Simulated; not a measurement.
# C6N2Br2, PBE: a self-consistent calculation at fixed positions

Program: an electronic-structure code (development build), plane waves with its own PAW datasets. The cell matches entry 7155755 of the Crystallography Open Database, at 0.978 times its volume per atom.

## Input

Lengths are in Å, energies in eV and positions fractional. Keys for the starting density, mixing and convergence are left out.

```yaml
crystal:
  lattice:
    - [5.057335, 0.0, 0.0]
    - [0.0, 6.127763, 0.0]
    - [-0.615317, 0.0, 6.12682]
  atoms:
    - { symbol: C, position: [0.0347, 0.25, 0.7405] }
    - { symbol: C, position: [0.9653, 0.75, 0.2595] }
    - { symbol: C, position: [0.8902, 0.25, 0.8805] }
    - { symbol: C, position: [0.1098, 0.75, 0.1195] }
    - { symbol: C, position: [0.7189, 0.25, 0.039] }
    - { symbol: C, position: [0.2811, 0.75, 0.961] }
    - { symbol: "N", position: [0.5766, 0.25, 0.1721] }
    - { symbol: "N", position: [0.4234, 0.75, 0.8279] }
    - { symbol: Br, position: [0.24708, 0.25, 0.52785] }
    - { symbol: Br, position: [0.75292, 0.75, 0.47215] }
kpoints:
  mp_grid: { grid: [4, 3, 3], shift: [0.0, 0.0, 0.5] }
magnetization:
  spin_polarized: false
scf:
  occupations: { method: gaussian, width: 0.0309 }
  lower_state_search: "off"
hamiltonian:
  pseudopotentials: { kind: paw }
  xc: pbe
basis:
  ecutwfc: 420
```

## Result

- Free energy: -7832.0724 eV per cell, -783.2072 eV per atom (its zero depends on the PAW datasets)
- Energy extrapolated to zero smearing: -7832.0724 eV per cell
- Valence electrons: 48
- k-points at the start of the run: 14
- Spin: not polarised

Electrons near each atom are the smooth valence density's integral over a sphere (radii in Å: C 1.06, N 1.02, Br 1.40). The spheres may overlap, only waves up to 11 Å⁻¹ are summed, and the values aren't ionic charges.

| Atom | Electrons |
|---|---|
| C 1 | 4.52 |
| C 2 | 4.52 |
| C 3 | 4.81 |
| C 4 | 4.81 |
| C 5 | 5.07 |
| C 6 | 5.07 |
| N 7 | 5.30 |
| N 8 | 5.30 |
| Br 9 | 6.27 |
| Br 10 | 6.27 |

Long-wave Fourier components of the smooth valence density, as the integral over the cell of the density times exp(-iG·r), in electrons:

| h k l | d, Å | Re | Im |
|---|---|---|---|
| 0 0 1 | 6.127 | 4.63 | 0.00 |
| 1 0 0 | 5.032 | 2.55 | 0.00 |
| 0 1 1 | 4.333 | 2.96 | 0.00 |
| 0 1 -1 | 4.333 | -2.96 | 0.00 |
| 1 0 -1 | 4.094 | -6.37 | 0.00 |
| 1 1 0 | 3.889 | 3.52 | 0.00 |
| 1 -1 0 | 3.889 | -3.52 | 0.00 |
| 1 0 1 | 3.711 | 2.94 | 0.00 |
| 1 1 -1 | 3.404 | 1.60 | 0.00 |
| 1 -1 -1 | 3.404 | -1.60 | 0.00 |
| 1 1 1 | 3.174 | 27.3 | 0.00 |
| 1 -1 1 | 3.174 | -27.3 | 0.00 |
| 0 2 0 | 3.064 | -26.4 | 0.00 |
| 0 0 2 | 3.063 | 1.15 | 0.00 |

This state isn't known to be the ground state.
